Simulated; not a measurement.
# Ag3I2, PBE: a self-consistent calculation at fixed positions

Program: an electronic-structure code (development build), plane waves with its own PAW datasets. The cell is a known structure type with other elements put in, then strained and with its atoms displaced. It was generated, and needn't be a real material.

## Input

Lengths are in Å, energies in eV and positions fractional. Keys for the starting density, mixing and convergence are left out.

```yaml
crystal:
  lattice:
    - [5.154727, 0.036744, 0.029973]
    - [0.036744, 5.342713, -0.054621]
    - [0.029973, -0.054621, 5.080021]
  atoms:
    - { symbol: Ag, position: [0.489986, 0.867095, 0.069158] }
    - { symbol: Ag, position: [0.994085, 0.533825, 0.918272] }
    - { symbol: Ag, position: [0.835612, 0.966364, 0.529671] }
    - { symbol: I, position: [0.074493, 0.078833, 0.050616] }
    - { symbol: I, position: [0.490529, 0.508698, 0.548455] }
kpoints:
  mp_grid: { grid: [4, 4, 4], shift: [0.5, 0.0, 0.0] }
magnetization:
  spin_polarized: false
scf:
  occupations: { method: fermi_dirac }
  lower_state_search: "off"
hamiltonian:
  pseudopotentials: { kind: paw }
  xc: pbe
basis:
  ecutwfc: 420
```

## Result

- Free energy: -37795.9637 eV per cell, -7559.1927 eV per atom (its zero depends on the PAW datasets)
- Energy extrapolated to zero smearing: -37795.9333 eV per cell
- Valence electrons: 91
- k-points at the start of the run: 32
- Spin: not polarised

Electrons near each atom are the smooth valence density's integral over a sphere (radii in Å: Ag 1.40, I 1.40). The spheres may overlap, only waves up to 11 Å⁻¹ are summed, and the values aren't ionic charges.

| Atom | Electrons |
|---|---|
| Ag 1 | 18.09 |
| Ag 2 | 18.00 |
| Ag 3 | 17.92 |
| I 4 | 15.26 |
| I 5 | 15.04 |

Long-wave Fourier components of the smooth valence density, as its integral over the cell times exp(-iG·r), in electrons:

| h k l | d, Å | Re | Im |
|---|---|---|---|
| 0 1 0 | 5.341 | 9.29 | 13.2 |
| 1 0 0 | 5.154 | 6.81 | 6.50 |
| 0 0 1 | 5.079 | 12.8 | 3.98 |
| 1 1 0 | 3.736 | 0.09 | -4.76 |
| 0 1 -1 | 3.720 | 3.36 | 18.5 |
| 1 -1 0 | 3.683 | 9.05 | 18.6 |
| 0 1 1 | 3.643 | 4.23 | -11.6 |
| 1 0 1 | 3.639 | 9.04 | -9.15 |
| 1 0 -1 | 3.596 | 17.6 | -24.1 |
| 1 1 -1 | 3.018 | -16.1 | -26.0 |
| 1 -1 1 | 3.015 | -24.2 | -5.44 |
| 1 1 1 | 3.001 | -36.2 | -27.5 |
| 1 -1 -1 | 2.949 | -30.2 | -3.89 |
| 0 2 0 | 2.671 | 33.9 | 2.92 |

This state isn't known to be the ground state.
